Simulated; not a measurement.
# ThAs, a composed functional: a self-consistent calculation at fixed positions

Program: an electronic-structure code (development build), plane waves with its own PAW datasets. The cell matches entry 9008741 of the Crystallography Open Database, at 0.996 times its volume per atom.

## Input

Lengths are in Å, energies in eV and positions fractional. Keys for the starting density, mixing and convergence are left out.

```yaml
crystal:
  lattice:
    - [0.0, 2.98245988, 2.98245988]
    - [2.98245988, 0.0, 2.98245988]
    - [2.98245988, 2.98245988, 0.0]
  atoms:
    - { symbol: Th, position: [0.0, 0.0, 0.0] }
    - { symbol: As, position: [0.5, 0.5, 0.5] }
kpoints:
  mp_grid: { grid: [5, 5, 5], shift: [0.0, 0.0, 0.0] }
magnetization:
  spin_polarized: false
scf:
  occupations: { method: gaussian, width: 0.1531 }
  lower_state_search: "off"
hamiltonian:
  pseudopotentials: { kind: paw }
  xc: { exchange: r2scan, correlation: pbe }
basis:
  ecutwfc: 500
```

## Result

- Free energy: -18109.8271 eV per cell, -9054.9136 eV per atom (its zero depends on the PAW datasets)
- Energy extrapolated to zero smearing: -18109.8156 eV per cell
- Valence electrons: 27
- k-points at the start of the run: 10
- Spin: not polarised

Electrons near each atom are the smooth valence density's integral over a sphere (radii in Å: Th 1.40, As 1.40). The spheres may overlap, only waves up to 11 Å⁻¹ are summed, and the values aren't ionic charges.

| Atom | Electrons |
|---|---|
| Th 1 | 8.50 |
| As 2 | 14.45 |

Long-wave Fourier components of the smooth valence density, as its integral over the cell times exp(-iG·r), in electrons:

| h k l | d, Å | Re | Im |
|---|---|---|---|
| 1 1 1 | 3.444 | -6.21 | 0.00 |
| 0 0 1 | 3.444 | -6.21 | 0.00 |
| 0 1 0 | 3.444 | -6.21 | 0.00 |
| 1 0 0 | 3.444 | -6.21 | 0.00 |
| 0 1 1 | 2.982 | 13.8 | 0.00 |
| 1 0 1 | 2.982 | 13.8 | 0.00 |
| 1 1 0 | 2.982 | 13.8 | 0.00 |
| 1 1 2 | 2.109 | 8.85 | 0.00 |
| 1 -1 0 | 2.109 | 8.85 | 0.00 |
| 0 1 -1 | 2.109 | 8.85 | 0.00 |
| 1 0 -1 | 2.109 | 8.85 | 0.00 |
| 1 2 1 | 2.109 | 8.85 | 0.00 |
| 2 1 1 | 2.109 | 8.85 | 0.00 |
| 0 2 1 | 1.798 | -5.76 | 0.00 |

This state isn't known to be the ground state.
